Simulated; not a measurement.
# Rh4Sr2, PBE: a self-consistent calculation at fixed positions

Program: an electronic-structure code (development build), plane waves with its own PAW datasets. The cell is strained, with displaced atoms. It was generated, and needn't be a real material.

## Input

Lengths are in Å, energies in eV and positions fractional. Keys for the starting density, mixing and convergence are left out.

```yaml
crystal:
  lattice:
    - [0.119532, 3.97202, 3.858862]
    - [3.816576, 0.133968, 3.844426]
    - [3.867078, 4.008085, 0.083467]
  atoms:
    - { symbol: Rh, position: [0.618529, 0.632926, 0.627001] }
    - { symbol: Rh, position: [0.132698, 0.641915, 0.635753] }
    - { symbol: Rh, position: [0.601766, 0.639425, 0.114595] }
    - { symbol: Rh, position: [0.616909, 0.117028, 0.650354] }
    - { symbol: Sr, position: [0.014125, 0.989639, 0.012255] }
    - { symbol: Sr, position: [0.253426, 0.282455, 0.253694] }
kpoints:
  mp_grid: { grid: [4, 4, 4], shift: [0.0, 0.5, 0.0] }
magnetization:
  spin_polarized: false
scf:
  occupations: { method: gaussian, width: 0.0356 }
  lower_state_search: "off"
hamiltonian:
  pseudopotentials: { kind: paw }
  xc: pbe
basis:
  ecutwfc: 420
```

## Result

- Free energy: -32701.0315 eV per cell, -5450.1719 eV per atom (its zero depends on the PAW datasets)
- Energy extrapolated to zero smearing: -32701.0277 eV per cell
- Valence electrons: 88
- k-points at the start of the run: 32
- Spin: not polarised

Electrons near each atom are the smooth valence density's integral over a sphere (radii in Å: Rh 1.40, Sr 1.40). The spheres may overlap, only waves up to 11 Å⁻¹ are summed, and the values aren't ionic charges.

| Atom | Electrons |
|---|---|
| Rh 1 | 16.27 |
| Rh 2 | 16.28 |
| Rh 3 | 16.31 |
| Rh 4 | 16.29 |
| Sr 5 | 8.24 |
| Sr 6 | 8.23 |

Long-wave Fourier components of the smooth valence density, as its integral over the cell times exp(-iG·r), in electrons:

| h k l | d, Å | Re | Im |
|---|---|---|---|
| 1 1 1 | 4.559 | -12.0 | -11.9 |
| 0 0 1 | 4.429 | -9.68 | 14.9 |
| 1 0 0 | 4.374 | -15.3 | 9.08 |
| 0 1 0 | 4.355 | -10.9 | 15.8 |
| 1 0 1 | 3.919 | -2.32 | -1.05 |
| 1 1 0 | 3.809 | 1.42 | 0.96 |
| 0 1 1 | 3.779 | -1.13 | 1.38 |
| 1 1 2 | 2.782 | 7.55 | -8.40 |
| 2 1 1 | 2.766 | 7.95 | 3.14 |
| 1 2 1 | 2.706 | 7.03 | -3.97 |
| 0 1 -1 | 2.698 | 8.13 | -1.40 |
| 1 -1 0 | 2.663 | 7.37 | 2.69 |
| 1 0 -1 | 2.659 | 7.52 | 1.53 |
| 2 1 2 | 2.399 | 14.9 | -14.7 |

This state isn't known to be the ground state.
